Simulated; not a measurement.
# Li2S2O6F2, PBE: a self-consistent calculation at fixed positions

Program: an electronic-structure code (development build), plane waves with its own PAW datasets. The cell is disordered. It was generated, and needn't be a real material.

## Input

Lengths are in Å, energies in eV and positions fractional. Keys for the starting density, mixing and convergence are left out.

```yaml
crystal:
  lattice:
    - [5.435134, 0.294325, 0.050523]
    - [0.523982, 5.117775, 0.347444]
    - [1.358955, 1.161478, 6.1768]
  atoms:
    - { symbol: Li, position: [0.153443, 0.385338, 0.948553] }
    - { symbol: Li, position: [0.94363, 0.093481, 0.57169] }
    - { symbol: S, position: [0.810642, 0.74722, 0.327374] }
    - { symbol: S, position: [0.295398, 0.509731, 0.335183] }
    - { symbol: O, position: [0.181654, 0.860655, 0.009343] }
    - { symbol: O, position: [0.36927, 0.987718, 0.218474] }
    - { symbol: O, position: [0.424312, 0.918044, 0.549028] }
    - { symbol: O, position: [0.543629, 0.445377, 0.619491] }
    - { symbol: F, position: [0.518202, 0.682286, 0.839874] }
    - { symbol: F, position: [0.796381, 0.769866, 0.9573] }
    - { symbol: O, position: [0.708109, 0.297906, 0.905267] }
    - { symbol: O, position: [0.694472, 0.235019, 0.249149] }
kpoints:
  mp_grid: { grid: [4, 4, 3], shift: [0.0, 0.0, 0.0] }
magnetization:
  spin_polarized: false
scf:
  occupations: { method: fermi_dirac, width: 0.1332 }
  lower_state_search: "off"
hamiltonian:
  pseudopotentials: { kind: paw }
  xc: pbe
basis:
  ecutwfc: 420
```

## Result

- Free energy: -7205.7716 eV per cell, -600.4810 eV per atom (its zero depends on the PAW datasets)
- Energy extrapolated to zero smearing: -7205.4208 eV per cell
- Valence electrons: 68
- k-points at the start of the run: 26
- Spin: not polarised

Electrons near each atom are the smooth valence density's integral over a sphere (radii in Å: Li 1.40, S 1.32, O 0.95, F 0.96). The spheres may overlap, only waves up to 11 Å⁻¹ are summed, and the values aren't ionic charges.

| Atom | Electrons |
|---|---|
| Li 1 | 2.24 |
| Li 2 | 2.24 |
| S 3 | 4.64 |
| S 4 | 4.69 |
| O 5 | 5.19 |
| O 6 | 5.16 |
| O 7 | 5.18 |
| O 8 | 5.20 |
| F 9 | 6.43 |
| F 10 | 6.50 |
| O 11 | 5.15 |
| O 12 | 5.19 |

Long-wave Fourier components of the smooth valence density, as its integral over the cell times exp(-iG·r), in electrons:

| h k l | d, Å | Re | Im |
|---|---|---|---|
| 0 0 1 | 6.077 | 7.38 | -1.85 |
| 1 0 0 | 5.271 | -15.4 | 6.16 |
| 0 1 0 | 4.946 | 1.37 | 8.83 |
| 1 0 1 | 4.440 | 1.89 | -0.23 |
| 0 1 1 | 4.383 | -2.58 | -1.18 |
| 1 1 1 | 3.836 | 7.44 | 5.10 |
| 1 1 0 | 3.803 | 7.50 | -5.73 |
| 1 0 -1 | 3.641 | 9.47 | 7.92 |
| 0 1 -1 | 3.453 | 3.83 | 12.1 |
| 1 -1 0 | 3.438 | -1.48 | -4.47 |
| 1 -1 -1 | 3.041 | 5.47 | -11.7 |
| 0 0 2 | 3.038 | 3.90 | 6.57 |
| 1 -1 1 | 2.946 | -4.10 | 4.77 |
| 0 1 2 | 2.919 | -2.01 | 0.03 |

This state isn't known to be the ground state.
